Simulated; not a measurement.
# F8Ag2La2Ti2, a composed functional: a self-consistent calculation at fixed positions

Program: an electronic-structure code (development build), plane waves with its own PAW datasets. The cell is a known structure type with other elements put in, then strained and with its atoms displaced. It was generated, and needn't be a real material.

## Input

Lengths are in Å, energies in eV and positions fractional. Keys for the starting density, mixing and convergence are left out.

```yaml
crystal:
  lattice:
    - [3.837087, -0.073469, -0.041625]
    - [-0.073469, 3.814401, -0.005916]
    - [-0.14747, -0.02096, 13.75697]
  atoms:
    - { symbol: F, position: [0.956605, 0.006812, 0.230419] }
    - { symbol: F, position: [0.524725, 0.48079, 0.242163] }
    - { symbol: F, position: [0.482398, 0.459593, 0.760829] }
    - { symbol: F, position: [0.028306, 0.992413, 0.752412] }
    - { symbol: Ag, position: [0.024583, 0.40436, 0.569733] }
    - { symbol: Ag, position: [0.494796, 0.999452, 0.407975] }
    - { symbol: La, position: [0.023279, 0.55417, 0.90882] }
    - { symbol: La, position: [0.449481, 0.002448, 0.107259] }
    - { symbol: Ti, position: [0.97205, 0.483967, 0.267567] }
    - { symbol: Ti, position: [0.556096, 0.990679, 0.727084] }
    - { symbol: F, position: [0.00184, 0.474477, 0.057603] }
    - { symbol: F, position: [0.528186, 0.004054, 0.932094] }
    - { symbol: F, position: [0.964191, 0.493785, 0.410707] }
    - { symbol: F, position: [0.514333, 0.054101, 0.588421] }
kpoints:
  mp_grid: { grid: [5, 5, 2], shift: [0.0, 0.5, 0.5] }
magnetization:
  spin_polarized: false
scf:
  occupations: { method: fermi_dirac }
  lower_state_search: "off"
hamiltonian:
  pseudopotentials: { kind: paw }
  xc: { exchange: r2scan, correlation: pbesol }
basis:
  ecutwfc: 500
```

## Result

- Free energy: -39287.1375 eV per cell, -2806.2241 eV per atom (its zero depends on the PAW datasets)
- Energy extrapolated to zero smearing: -39286.9118 eV per cell
- Valence electrons: 140
- k-points at the start of the run: 25
- Spin: not polarised

Electrons near each atom are the smooth valence density's integral over a sphere (radii in Å: F 0.96, Ag 1.40, La 1.40, Ti 1.40). The spheres may overlap, only waves up to 11 Å⁻¹ are summed, and the values aren't ionic charges.

| Atom | Electrons |
|---|---|
| F 1 | 6.86 |
| F 2 | 6.89 |
| F 3 | 6.83 |
| F 4 | 6.85 |
| Ag 5 | 17.94 |
| Ag 6 | 17.91 |
| La 7 | 8.43 |
| La 8 | 8.35 |
| Ti 9 | 11.97 |
| Ti 10 | 11.74 |
| F 11 | 6.83 |
| F 12 | 6.77 |
| F 13 | 6.75 |
| F 14 | 6.76 |

Long-wave Fourier components of the smooth valence density, as its integral over the cell times exp(-iG·r), in electrons:

| h k l | d, Å | Re | Im |
|---|---|---|---|
| 0 0 1 | 13.755 | -15.8 | -2.76 |
| 0 0 2 | 6.877 | -7.75 | 0.80 |
| 0 0 3 | 4.585 | 3.09 | 0.77 |
| 1 0 0 | 3.834 | 0.22 | 2.65 |
| 0 1 0 | 3.812 | 2.85 | -12.2 |
| 1 0 -1 | 3.714 | -2.41 | 5.73 |
| 0 1 -1 | 3.677 | -3.30 | 1.15 |
| 1 0 1 | 3.673 | 3.07 | -7.23 |
| 0 1 1 | 3.670 | 0.73 | 17.8 |
| 0 0 4 | 3.439 | 9.13 | 1.04 |
| 1 0 -2 | 3.380 | 6.95 | 4.10 |
| 0 1 -2 | 3.340 | 6.09 | -8.70 |
| 0 1 2 | 3.329 | -12.2 | 1.63 |
| 1 0 2 | 3.318 | 1.80 | -15.0 |

This state isn't known to be the ground state.
